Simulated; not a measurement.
# Ge2Mn2Tl2, r2SCAN with spin-orbit coupling: a self-consistent calculation at fixed positions

Program: an electronic-structure code (development build), plane waves with its own PAW datasets. The cell is a known structure type with other elements put in, then strained and with its atoms displaced. It was generated, and needn't be a real material.

## Input

Lengths are in Å, energies in eV and positions fractional. Keys for the starting density, mixing and convergence are left out.

```yaml
crystal:
  lattice:
    - [4.027771, 0.008241, 0.048424]
    - [0.008241, 4.008332, 0.028757]
    - [0.088748, 0.052705, 7.291227]
  atoms:
    - { symbol: Ge, position: [0.02933, 0.501982, 0.173754] }
    - { symbol: Ge, position: [0.518782, 0.948032, 0.799146] }
    - { symbol: Mn, position: [0.945882, 0.935128, 0.937551] }
    - { symbol: Mn, position: [0.483509, 0.506839, 0.982013] }
    - { symbol: Tl, position: [0.928654, 0.522123, 0.674739] }
    - { symbol: Tl, position: [0.555312, 0.012119, 0.362425] }
kpoints:
  mp_grid: { grid: [5, 5, 3], shift: [0.5, 0.5, 0.5] }
magnetization:
  noncollinear: true
  spin_orbit: true
scf:
  occupations: { method: fermi_dirac }
hamiltonian:
  pseudopotentials: { kind: paw_fr }
  xc: r2scan
basis:
  ecutwfc: 500
```

## Result

- Free energy: -39252.0030 eV per cell, -6542.0005 eV per atom (its zero depends on the PAW datasets)
- Energy extrapolated to zero smearing: -39251.8723 eV per cell
- Valence electrons: 84
- k-points at the start of the run: 38
- Spin: spinor wavefunctions, with every site's spin moment under 0.01 μB

Electrons near each atom are the smooth valence density's integral over a sphere (radii in Å: Ge 1.40, Mn 1.40, Tl 1.40). The spheres may overlap, only waves up to 11 Å⁻¹ are summed, and the values aren't ionic charges.

| Atom | Electrons |
|---|---|
| Ge 1 | 13.04 |
| Ge 2 | 13.78 |
| Mn 3 | 15.06 |
| Mn 4 | 14.82 |
| Tl 5 | 11.50 |
| Tl 6 | 11.25 |

Long-wave Fourier components of the smooth valence density, as its integral over the cell times exp(-iG·r), in electrons:

| h k l | d, Å | Re | Im |
|---|---|---|---|
| 0 0 1 | 7.289 | 24.1 | 9.26 |
| 1 0 0 | 4.027 | -1.07 | 8.96 |
| 0 1 0 | 4.008 | -1.52 | 9.63 |
| 0 0 2 | 3.644 | -1.42 | 9.75 |
| 1 0 1 | 3.561 | -3.47 | -5.54 |
| 0 1 1 | 3.534 | -11.4 | 14.1 |
| 0 1 -1 | 3.491 | 1.36 | -2.67 |
| 1 0 -1 | 3.489 | 7.04 | 2.57 |
| 1 1 0 | 2.846 | -13.2 | 8.09 |
| 1 -1 0 | 2.835 | -9.37 | 4.63 |
| 1 0 2 | 2.735 | -7.16 | -19.1 |
| 0 1 2 | 2.716 | -5.79 | 28.0 |
| 0 1 -2 | 2.677 | 0.94 | -27.0 |
| 1 1 1 | 2.676 | 19.8 | 8.50 |

A later search on this cell and these settings reached a lower state, so the state above isn't the ground state.
